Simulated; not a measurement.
# O6CdSr2Re, PBE0: a self-consistent calculation at fixed positions

Program: an electronic-structure code (development build), plane waves with its own PAW datasets. The cell is a known structure type with other elements put in, at an estimated volume. It was generated, and needn't be a real material.

## Input

Lengths are in Å, energies in eV and positions fractional. Keys for the starting density, mixing and convergence are left out.

```yaml
crystal:
  lattice:
    - [0.0, 4.127009, 4.127009]
    - [4.127009, 0.0, 4.127009]
    - [4.127009, 4.127009, 0.0]
  atoms:
    - { symbol: O, position: [0.75, 0.25, 0.25] }
    - { symbol: O, position: [0.25, 0.75, 0.25] }
    - { symbol: O, position: [0.25, 0.75, 0.75] }
    - { symbol: O, position: [0.75, 0.25, 0.75] }
    - { symbol: O, position: [0.25, 0.25, 0.75] }
    - { symbol: O, position: [0.75, 0.75, 0.25] }
    - { symbol: Cd, position: [0.5, 0.5, 0.5] }
    - { symbol: Sr, position: [0.25, 0.25, 0.25] }
    - { symbol: Sr, position: [0.75, 0.75, 0.75] }
    - { symbol: Re, position: [0.0, 0.0, 0.0] }
kpoints:
  mp_grid: { grid: [2, 2, 2], shift: [0, 0, 0] }
magnetization:
  spin_polarized: false
scf:
  occupations: { method: fermi_dirac, width: 0.1027 }
hamiltonian:
  pseudopotentials: { kind: paw }
  xc: pbe0
basis:
  ecutwfc: 420
```

## Result

The hybrid ran on the mesh above. Its free energy and density were then corrected to a 4×4×4 mesh, by adding the change that a PBE run showed between the two meshes.

- Free energy: -29622.5283 eV per cell, -2962.2528 eV per atom (its zero depends on the PAW datasets)
- Valence electrons: 91
- k-points at the start of the run: 3
- Spin: not polarised

Electrons near each atom are the smooth valence density's integral over a sphere (radii in Å: O 0.95, Cd 1.40, Sr 1.40, Re 1.40). The spheres may overlap, only waves up to 11 Å⁻¹ are summed, and the values aren't ionic charges.

| Atom | Electrons |
|---|---|
| O 1 | 5.68 |
| O 2 | 5.68 |
| O 3 | 5.68 |
| O 4 | 5.68 |
| O 5 | 5.68 |
| O 6 | 5.68 |
| Cd 7 | 19.47 |
| Sr 8 | 7.93 |
| Sr 9 | 7.93 |
| Re 10 | 13.55 |

Long-wave Fourier components of the smooth valence density, as its integral over the cell times exp(-iG·r), in electrons:

| h k l | d, Å | Re | Im |
|---|---|---|---|
| 0 0 1 | 4.766 | -5.53 | 0.00 |
| 0 1 0 | 4.766 | -5.53 | 0.00 |
| 1 0 0 | 4.766 | -5.53 | 0.00 |
| 1 1 1 | 4.766 | -5.53 | 0.00 |
| 0 1 1 | 4.127 | 24.2 | 0.00 |
| 1 0 1 | 4.127 | 24.2 | 0.00 |
| 1 1 0 | 4.127 | 24.2 | 0.00 |
| 1 2 1 | 2.918 | 20.9 | 0.00 |
| 2 1 1 | 2.918 | 20.9 | 0.00 |
| 0 1 -1 | 2.918 | 20.9 | 0.00 |
| 1 0 -1 | 2.918 | 20.9 | 0.00 |
| 1 1 2 | 2.918 | 20.9 | 0.00 |
| 1 -1 0 | 2.918 | 20.9 | 0.00 |
| 0 1 2 | 2.489 | -5.42 | 0.00 |

This state isn't known to be the ground state.
